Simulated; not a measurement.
# CrO2HAl2Ti2Cu4, PBEsol: a self-consistent calculation at fixed positions

Program: an electronic-structure code (development build), plane waves with its own PAW datasets. The cell is a stack of two films. It was generated, and needn't be a real material.

## Input

Lengths are in Å, energies in eV and positions fractional. Keys for the starting density, mixing and convergence are left out.

```yaml
crystal:
  lattice:
    - [4.585168, 0.036398, 0.000768]
    - [1.525684, -3.345548, -0.036674]
    - [0.0017, 0.113362, 10.061534]
  atoms:
    - { symbol: Cr, position: [0.35912, 0.117139, 0.186391] }
    - { symbol: O, position: [0.238621, 0.68083, 0.093124] }
    - { symbol: O, position: [0.703287, 0.931175, 0.049418] }
    - { symbol: H, position: [0.8924, 0.835954, 0.070048] }
    - { symbol: Al, position: [0.182259, 0.762555, 0.381436] }
    - { symbol: Al, position: [0.534473, 0.10325, 0.756012] }
    - { symbol: Ti, position: [0.832328, 0.443734, 0.563038] }
    - { symbol: Ti, position: [0.182406, 0.739421, 0.943598] }
    - { symbol: Cu, position: [0.541268, 0.076224, 0.473556] }
    - { symbol: Cu, position: [0.853893, 0.436041, 0.842899] }
    - { symbol: Cu, position: [0.851509, 0.43531, 0.291888] }
    - { symbol: Cu, position: [0.195077, 0.747265, 0.66469] }
kpoints:
  mp_grid: { grid: [4, 5, 2], shift: [0.5, 0.5, 0.0] }
magnetization:
  spin_polarized: false
scf:
  occupations: { method: fermi_dirac, width: 0.0526 }
  lower_state_search: "off"
hamiltonian:
  pseudopotentials: { kind: paw }
  xc: pbesol
basis:
  ecutwfc: 420
```

## Result

- Free energy: -36833.1976 eV per cell, -3069.4331 eV per atom (its zero depends on the PAW datasets)
- Energy extrapolated to zero smearing: -36833.1553 eV per cell
- Valence electrons: 133
- k-points at the start of the run: 20
- Spin: not polarised

Electrons near each atom are the smooth valence density's integral over a sphere (radii in Å: Cr 1.40, O 0.95, H 0.66, Al 1.40, Ti 1.40, Cu 1.40). The spheres may overlap, only waves up to 11 Å⁻¹ are summed, and the values aren't ionic charges.

| Atom | Electrons |
|---|---|
| Cr 1 | 13.43 |
| O 2 | 5.99 |
| O 3 | 5.96 |
| H 4 | 1.63 |
| Al 5 | 2.21 |
| Al 6 | 2.23 |
| Ti 7 | 10.96 |
| Ti 8 | 12.46 |
| Cu 9 | 18.74 |
| Cu 10 | 18.69 |
| Cu 11 | 18.59 |
| Cu 12 | 18.66 |

Long-wave Fourier components of the smooth valence density, as its integral over the cell times exp(-iG·r), in electrons:

| h k l | d, Å | Re | Im |
|---|---|---|---|
| 0 0 1 | 10.060 | -7.45 | 1.80 |
| 0 0 2 | 5.030 | -2.11 | -1.12 |
| 1 0 0 | 4.187 | 9.30 | 5.45 |
| 1 0 1 | 3.878 | 16.8 | 5.25 |
| 1 0 -1 | 3.853 | 5.56 | -22.4 |
| 1 1 0 | 3.376 | -7.48 | -12.2 |
| 0 1 0 | 3.357 | -11.9 | 1.66 |
| 0 0 3 | 3.353 | -8.17 | 14.2 |
| 1 0 2 | 3.233 | -45.6 | 9.80 |
| 1 1 -1 | 3.215 | 8.65 | -24.4 |
| 0 1 -1 | 3.206 | 13.1 | 19.9 |
| 1 0 -2 | 3.203 | 9.28 | -5.90 |
| 1 1 1 | 3.186 | 3.76 | 21.2 |
| 0 1 1 | 3.163 | -23.9 | -0.46 |

This state isn't known to be the ground state.
